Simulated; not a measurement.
# Be6Si2, PBE: a self-consistent calculation at fixed positions

Program: an electronic-structure code (development build), plane waves with its own PAW datasets. The cell is a known structure type with other elements put in, then strained and with its atoms displaced. It was generated, and needn't be a real material.

## Input

Lengths are in Å, energies in eV and positions fractional. Keys for the starting density, mixing and convergence are left out.

```yaml
crystal:
  lattice:
    - [4.305613, -0.01065, -0.003328]
    - [-0.01065, 4.279588, 0.030314]
    - [-0.003328, 0.030314, 4.331167]
  atoms:
    - { symbol: Be, position: [0.3638, 0.058152, 0.546518] }
    - { symbol: Be, position: [0.455911, 0.758336, 0.968644] }
    - { symbol: Be, position: [0.710592, 0.970475, 0.574181] }
    - { symbol: Be, position: [0.49883, 0.237626, 0.965269] }
    - { symbol: Be, position: [0.010921, 0.465513, 0.77856] }
    - { symbol: Be, position: [0.01127, 0.509795, 0.231437] }
    - { symbol: Si, position: [0.997025, 0.010268, 0.972384] }
    - { symbol: Si, position: [0.463426, 0.461001, 0.547634] }
kpoints:
  mp_grid: { grid: [4, 4, 4], shift: [0.0, 0.0, 0.5] }
magnetization:
  spin_polarized: false
scf:
  occupations: { method: fermi_dirac }
  lower_state_search: "off"
hamiltonian:
  pseudopotentials: { kind: paw }
  xc: pbe
basis:
  ecutwfc: 420
```

## Result

- Free energy: -1821.5842 eV per cell, -227.6980 eV per atom (its zero depends on the PAW datasets)
- Energy extrapolated to zero smearing: -1821.5443 eV per cell
- Valence electrons: 20
- k-points at the start of the run: 32
- Spin: not polarised

Electrons near each atom are the smooth valence density's integral over a sphere (radii in Å: Be 1.31, Si 1.40). The spheres may overlap, only waves up to 11 Å⁻¹ are summed, and the values aren't ionic charges.

| Atom | Electrons |
|---|---|
| Be 1 | 2.89 |
| Be 2 | 2.29 |
| Be 3 | 2.55 |
| Be 4 | 2.50 |
| Be 5 | 2.39 |
| Be 6 | 2.01 |
| Si 7 | 3.78 |
| Si 8 | 4.05 |

Long-wave Fourier components of the smooth valence density, as its integral over the cell times exp(-iG·r), in electrons:

| h k l | d, Å | Re | Im |
|---|---|---|---|
| 0 0 1 | 4.331 | 0.47 | 2.50 |
| 1 0 0 | 4.306 | -1.06 | -0.74 |
| 0 1 0 | 4.279 | 0.22 | -1.11 |
| 0 1 1 | 3.066 | 1.31 | 0.75 |
| 1 0 -1 | 3.056 | 1.88 | 0.68 |
| 1 0 1 | 3.051 | 1.87 | -0.70 |
| 1 -1 0 | 3.043 | 0.47 | 0.28 |
| 1 1 0 | 3.028 | 0.03 | 0.87 |
| 0 1 -1 | 3.023 | 0.54 | -0.07 |
| 1 -1 -1 | 2.503 | 0.11 | -0.09 |
| 1 1 1 | 2.492 | 0.41 | -0.45 |
| 1 -1 1 | 2.477 | -0.19 | 0.28 |
| 1 1 -1 | 2.471 | 0.64 | -0.51 |
| 0 0 2 | 2.165 | 0.53 | -0.11 |

This state isn't known to be the ground state.
